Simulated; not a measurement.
# Na4Be4H11, a composed functional: a self-consistent calculation at fixed positions

Program: an electronic-structure code (development build), plane waves with its own PAW datasets. The cell is a crystal's, with a point defect. It was generated, and needn't be a real material.

## Input

Lengths are in Å, energies in eV and positions fractional. Keys for the starting density, mixing and convergence are left out.

```yaml
crystal:
  lattice:
    - [3.294821, 0.013622, -3.376371]
    - [-0.043163, 6.660543, -0.070407]
    - [3.204748, -0.056785, 3.286298]
  atoms:
    - { symbol: Na, position: [0.974825, 0.23143, 0.510385] }
    - { symbol: Na, position: [0.992024, 0.75116, 0.512241] }
    - { symbol: Na, position: [0.508683, 0.265137, 0.000648] }
    - { symbol: Na, position: [0.480994, 0.753663, 0.9622] }
    - { symbol: Be, position: [0.997194, 0.038789, 0.001468] }
    - { symbol: Be, position: [0.990725, 0.495394, 0.014708] }
    - { symbol: Be, position: [0.501622, 0.016689, 0.503566] }
    - { symbol: Be, position: [0.485344, 0.505358, 0.50671] }
    - { symbol: H, position: [0.254236, 0.99248, 0.745442] }
    - { symbol: H, position: [0.232846, 0.498367, 0.746589] }
    - { symbol: H, position: [0.740212, 0.511408, 0.243136] }
    - { symbol: H, position: [0.275035, 0.007827, 0.258434] }
    - { symbol: H, position: [0.255266, 0.500737, 0.256316] }
    - { symbol: H, position: [0.776011, 0.998369, 0.752677] }
    - { symbol: H, position: [0.723135, 0.48201, 0.744936] }
    - { symbol: H, position: [0.015566, 0.253305, 0.982401] }
    - { symbol: H, position: [0.012363, 0.743067, 0.984897] }
    - { symbol: H, position: [0.512776, 0.251352, 0.503161] }
    - { symbol: H, position: [0.503571, 0.729811, 0.546288] }
kpoints:
  mp_grid: { grid: [4, 3, 4], shift: [0.0, 0.5, 0.0] }
magnetization:
  spin_polarized: false
scf:
  occupations: { method: fermi_dirac }
  lower_state_search: "off"
hamiltonian:
  pseudopotentials: { kind: paw }
  xc: { exchange: { pbe: 0.53, b88: 0.47 }, correlation: pbe }
basis:
  ecutwfc: 420
```

## Result

- Free energy: -6495.2114 eV per cell, -341.8532 eV per atom (its zero depends on the PAW datasets)
- Energy extrapolated to zero smearing: -6495.1907 eV per cell
- Valence electrons: 55
- k-points at the start of the run: 26
- Spin: not polarised

Electrons near each atom are the smooth valence density's integral over a sphere (radii in Å: Na 1.40, Be 1.31, H 0.66). The spheres may overlap, only waves up to 11 Å⁻¹ are summed, and the values aren't ionic charges.

| Atom | Electrons |
|---|---|
| Na 1 | 8.51 |
| Na 2 | 8.44 |
| Na 3 | 8.49 |
| Na 4 | 8.50 |
| Be 5 | 2.08 |
| Be 6 | 2.13 |
| Be 7 | 2.05 |
| Be 8 | 2.33 |
| H 9 | 0.69 |
| H 10 | 0.70 |
| H 11 | 0.70 |
| H 12 | 0.70 |
| H 13 | 0.72 |
| H 14 | 0.71 |
| H 15 | 0.72 |
| H 16 | 0.75 |
| H 17 | 0.68 |
| H 18 | 0.72 |
| H 19 | 0.72 |

Long-wave Fourier components of the smooth valence density, as its integral over the cell times exp(-iG·r), in electrons:

| h k l | d, Å | Re | Im |
|---|---|---|---|
| 0 1 0 | 6.659 | -0.78 | -0.44 |
| 1 0 0 | 4.716 | -0.23 | 0.19 |
| 0 0 1 | 4.588 | -0.28 | 4.14 |
| 1 1 0 | 3.858 | 3.70 | -0.61 |
| 1 -1 0 | 3.839 | -0.53 | -0.64 |
| 0 1 -1 | 3.822 | 0.57 | -1.18 |
| 0 1 1 | 3.736 | -3.34 | 0.54 |
| 1 0 -1 | 3.330 | -20.9 | -1.25 |
| 0 2 0 | 3.329 | -22.4 | -0.61 |
| 1 0 1 | 3.249 | -22.0 | -2.36 |
| 1 1 -1 | 3.004 | -1.16 | -1.07 |
| 1 -1 -1 | 2.953 | 1.52 | -0.02 |
| 1 -1 1 | 2.935 | -3.23 | -0.19 |
| 1 1 1 | 2.904 | 0.88 | 0.41 |

This state isn't known to be the ground state.
